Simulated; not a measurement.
# Be2Li2P2, a composed functional: a self-consistent calculation at fixed positions

Program: an electronic-structure code (development build), plane waves with its own PAW datasets. The cell is strained, with displaced atoms. It was generated, and needn't be a real material. It carries a charge of +1 e.

## Input

Lengths are in Å, energies in eV and positions fractional. Keys for the starting density, mixing and convergence are left out.

```yaml
crystal:
  lattice:
    - [3.889304, -0.009504, -0.011607]
    - [-0.009504, 3.614565, 0.006479]
    - [-0.019357, 0.010804, 6.045954]
  atoms:
    - { symbol: Be, position: [0.029091, 0.97417, 0.010355] }
    - { symbol: Be, position: [0.502139, 0.520472, 0.015831] }
    - { symbol: Li, position: [0.506597, 0.951055, 0.659584] }
    - { symbol: Li, position: [0.124252, 0.420743, 0.4054] }
    - { symbol: P, position: [0.479388, 0.040923, 0.213365] }
    - { symbol: P, position: [0.905625, 0.564591, 0.763552] }
kpoints:
  mp_grid: { grid: [3, 4, 2], shift: [0, 0, 0] }
magnetization:
  spin_polarized: false
scf:
  occupations: { method: gaussian, width: 0.0746 }
hamiltonian:
  pseudopotentials: { kind: paw }
  xc:
    exchange: pbe
    correlation: pbe
    exx: { coeff: 0.414, omega: 0.312 }
total_charge: 1
basis:
  ecutwfc: 420
```

## Result

The hybrid ran on the mesh above. Its free energy and density were then corrected to a 5×5×3 mesh, by adding the change that a PBE run showed between the two meshes.

- Free energy: -2115.2700 eV per cell, -352.5450 eV per atom (its zero depends on the PAW datasets)
- Valence electrons: 19
- k-points at the start of the run: 14
- Spin: not polarised

Electrons near each atom are the smooth valence density's integral over a sphere (radii in Å: Be 1.31, Li 1.40, P 1.39). The spheres may overlap, only waves up to 11 Å⁻¹ are summed, and the values aren't ionic charges.

| Atom | Electrons |
|---|---|
| Be 1 | 1.85 |
| Be 2 | 2.00 |
| Li 3 | 2.80 |
| Li 4 | 2.75 |
| P 5 | 4.56 |
| P 6 | 4.41 |

Long-wave Fourier components of the smooth valence density, as the integral over the cell of the density times exp(-iG·r), in electrons:

| h k l | d, Å | Re | Im |
|---|---|---|---|
| 0 0 1 | 6.046 | 0.64 | 0.55 |
| 1 0 0 | 3.889 | -1.16 | -0.36 |
| 0 1 0 | 3.615 | 0.29 | 0.27 |
| 1 0 -1 | 3.280 | 1.87 | -0.53 |
| 1 0 1 | 3.262 | -2.85 | 2.45 |
| 0 1 1 | 3.107 | -1.59 | -0.51 |
| 0 1 -1 | 3.098 | 2.95 | 1.67 |
| 0 0 2 | 3.023 | -2.38 | -0.65 |
| 1 -1 0 | 2.654 | -3.29 | 0.48 |
| 1 1 0 | 2.641 | -5.20 | -0.12 |
| 1 -1 -1 | 2.437 | 0.59 | -1.14 |
| 1 -1 1 | 2.424 | 2.21 | -2.62 |
| 1 1 -1 | 2.422 | 1.45 | 0.30 |
| 1 1 1 | 2.419 | 3.20 | -0.64 |

This state isn't known to be the ground state.
